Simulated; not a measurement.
# Fe5Y, LDA with spin-orbit coupling: a self-consistent calculation at fixed positions

Program: an electronic-structure code (development build), plane waves with its own PAW datasets. The cell is strained, with displaced atoms. It was generated, and needn't be a real material.

## Input

Lengths are in Å, energies in eV and positions fractional. Keys for the starting density, mixing and convergence are left out.

```yaml
crystal:
  lattice:
    - [2.460301, 4.254319, 0.036561]
    - [-2.450098, 4.248428, -0.017356]
    - [0.044949, 0.009244, 4.059242]
  atoms:
    - { symbol: Fe, position: [0.432034, 0.551341, 0.497289], spin: 4, spin_axis: [0.50061, 0.86564, 0.00744] }
    - { symbol: Fe, position: [0.527979, 0.98437, 0.490179], spin: 4, spin_axis: [0.50061, 0.86564, 0.00744] }
    - { symbol: Fe, position: [0.001194, 0.46178, 0.476634], spin: 4, spin_axis: [0.50061, 0.86564, 0.00744] }
    - { symbol: "Y", position: [0.013321, 0.9798, 0.963213] }
    - { symbol: Fe, position: [0.358019, 0.351436, 0.976988], spin: 4, spin_axis: [0.50061, 0.86564, 0.00744] }
    - { symbol: Fe, position: [0.675295, 0.681536, 0.964723], spin: 4, spin_axis: [0.50061, 0.86564, 0.00744] }
kpoints:
  mp_grid: { grid: [4, 4, 5], shift: [0.0, 0.0, 0.5] }
magnetization:
  noncollinear: true
  spin_orbit: true
scf:
  occupations: { method: fermi_dirac }
hamiltonian:
  pseudopotentials: { kind: paw_fr }
  xc: lda
basis:
  ecutwfc: 420
```

## Result

- Free energy: -25846.3607 eV per cell, -4307.7268 eV per atom (its zero depends on the PAW datasets)
- Energy extrapolated to zero smearing: -25846.2337 eV per cell
- Valence electrons: 91
- k-points at the start of the run: 80
- Spin: spinor wavefunctions
- Total spin moment of the cell: about (9.3, -0.4, 0.0) μB

Electrons near each atom are the smooth valence density's integral over a sphere (radii in Å: Fe 1.40, Y 1.40). The spheres may overlap, only waves up to 11 Å⁻¹ are summed, and the values aren't ionic charges. The spin moments are the program's own, under a smooth weight round each atom that overlaps its neighbours', so an atom can show some of a neighbour's spin and they needn't add up to the total.

| Atom | Electrons | Spin moment (x, y, z), μB |
|---|---|---|
| Fe 1 | 16.04 | 1.74, -0.05, 0.00 |
| Fe 2 | 15.97 | 1.84, -0.08, 0.01 |
| Fe 3 | 15.90 | 1.97, -0.10, -0.02 |
| Y 4 | 9.07 | -0.09, 0.00, 0.00 |
| Fe 5 | 15.95 | 1.90, -0.09, 0.00 |
| Fe 6 | 15.95 | 1.89, -0.06, 0.00 |

Long-wave Fourier components of the smooth valence density, as its integral over the cell times exp(-iG·r), in electrons:

| h k l | d, Å | Re | Im |
|---|---|---|---|
| 1 0 0 | 4.256 | -19.2 | -2.42 |
| 1 1 0 | 4.251 | -17.4 | 2.15 |
| 0 1 0 | 4.247 | -18.7 | 4.74 |
| 0 0 1 | 4.059 | -6.55 | 3.48 |
| 1 0 1 | 2.969 | 2.43 | 1.75 |
| 0 1 -1 | 2.959 | 5.49 | -0.63 |
| 1 1 1 | 2.942 | 6.24 | 4.27 |
| 1 1 -1 | 2.929 | 6.17 | 1.60 |
| 0 1 1 | 2.910 | 2.65 | -0.14 |
| 1 0 -1 | 2.906 | 3.96 | 5.26 |
| 2 1 0 | 2.457 | 14.2 | -16.1 |
| 1 -1 0 | 2.455 | 11.9 | 11.1 |
| 1 2 0 | 2.452 | 12.1 | 0.97 |
| 2 0 0 | 2.128 | 19.0 | 4.47 |

This state isn't known to be the ground state.
